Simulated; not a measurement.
# Cu4Fe4Se8S, r2SCAN: a self-consistent calculation at fixed positions

Program: an electronic-structure code (development build), plane waves with its own PAW datasets. The cell is a crystal's, with a point defect. It was generated, and needn't be a real material.

## Input

Lengths are in Å, energies in eV and positions fractional. Keys for the starting density, mixing and convergence are left out.

```yaml
crystal:
  lattice:
    - [5.727524, -0.024794, -0.023455]
    - [-0.024794, 5.760092, -0.018553]
    - [-0.046863, -0.03707, 11.476209]
  atoms:
    - { symbol: Cu, position: [0.002257, 0.011115, 0.001034] }
    - { symbol: Cu, position: [0.004524, 0.012847, 0.493424] }
    - { symbol: Cu, position: [0.999664, 0.011854, 0.248014] }
    - { symbol: Cu, position: [0.005433, 0.008887, 0.750246] }
    - { symbol: Fe, position: [0.994265, 0.501613, 0.004242] }
    - { symbol: Fe, position: [0.506081, 0.993732, 0.007094] }
    - { symbol: Fe, position: [0.996972, 0.502225, 0.493572] }
    - { symbol: Fe, position: [0.502203, 0.979848, 0.501675] }
    - { symbol: Se, position: [0.262365, 0.252888, 0.124131] }
    - { symbol: Se, position: [0.262685, 0.760552, 0.874208] }
    - { symbol: Se, position: [0.752728, 0.74739, 0.130981] }
    - { symbol: Se, position: [0.735756, 0.240414, 0.87407] }
    - { symbol: Se, position: [0.255082, 0.735222, 0.369009] }
    - { symbol: Se, position: [0.262762, 0.24715, 0.631561] }
    - { symbol: Se, position: [0.735996, 0.2552, 0.373985] }
    - { symbol: Se, position: [0.719626, 0.759561, 0.623017] }
    - { symbol: S, position: [0.738401, 0.310516, 0.653104] }
kpoints:
  mp_grid: { grid: [3, 3, 2], shift: [0.5, 0.0, 0.0] }
magnetization:
  spin_polarized: false
scf:
  occupations: { method: fermi_dirac }
  lower_state_search: "off"
hamiltonian:
  pseudopotentials: { kind: paw }
  xc: r2scan
total_charge: -1
basis:
  ecutwfc: 500
```

## Result

- Free energy: -89186.4491 eV per cell, -5246.2617 eV per atom (its zero depends on the PAW datasets)
- Energy extrapolated to zero smearing: -89186.1483 eV per cell
- Valence electrons: 275
- k-points at the start of the run: 10
- Spin: not polarised

Electrons near each atom are the smooth valence density's integral over a sphere (radii in Å: Cu 1.40, Fe 1.40, Se 1.40, S 1.32). The spheres may overlap, only waves up to 11 Å⁻¹ are summed, and the values aren't ionic charges.

| Atom | Electrons |
|---|---|
| Cu 1 | 18.53 |
| Cu 2 | 18.46 |
| Cu 3 | 18.43 |
| Cu 4 | 18.50 |
| Fe 5 | 15.31 |
| Fe 6 | 15.47 |
| Fe 7 | 15.39 |
| Fe 8 | 15.55 |
| Se 9 | 15.05 |
| Se 10 | 15.03 |
| Se 11 | 15.05 |
| Se 12 | 15.08 |
| Se 13 | 15.04 |
| Se 14 | 15.00 |
| Se 15 | 15.03 |
| Se 16 | 15.11 |
| S 17 | 5.22 |

Long-wave Fourier components of the smooth valence density, as its integral over the cell times exp(-iG·r), in electrons:

| h k l | d, Å | Re | Im |
|---|---|---|---|
| 0 0 1 | 11.476 | -2.62 | 1.73 |
| 0 1 0 | 5.760 | 68.4 | -6.62 |
| 0 0 2 | 5.738 | 52.4 | -4.67 |
| 1 0 0 | 5.727 | 60.6 | 4.66 |
| 0 1 -1 | 5.161 | -1.63 | -1.22 |
| 1 0 -1 | 5.141 | 4.19 | 1.27 |
| 0 1 1 | 5.134 | 6.85 | 2.61 |
| 1 0 1 | 5.108 | -0.23 | -6.91 |
| 1 -1 0 | 4.079 | 8.97 | 4.15 |
| 0 1 -2 | 4.078 | 3.51 | 3.12 |
| 1 0 -2 | 4.070 | -3.44 | -2.35 |
| 0 1 2 | 4.052 | -2.71 | 2.54 |
| 1 1 0 | 4.044 | 15.9 | -6.94 |
| 1 0 2 | 4.037 | 3.55 | 4.35 |

This state isn't known to be the ground state.
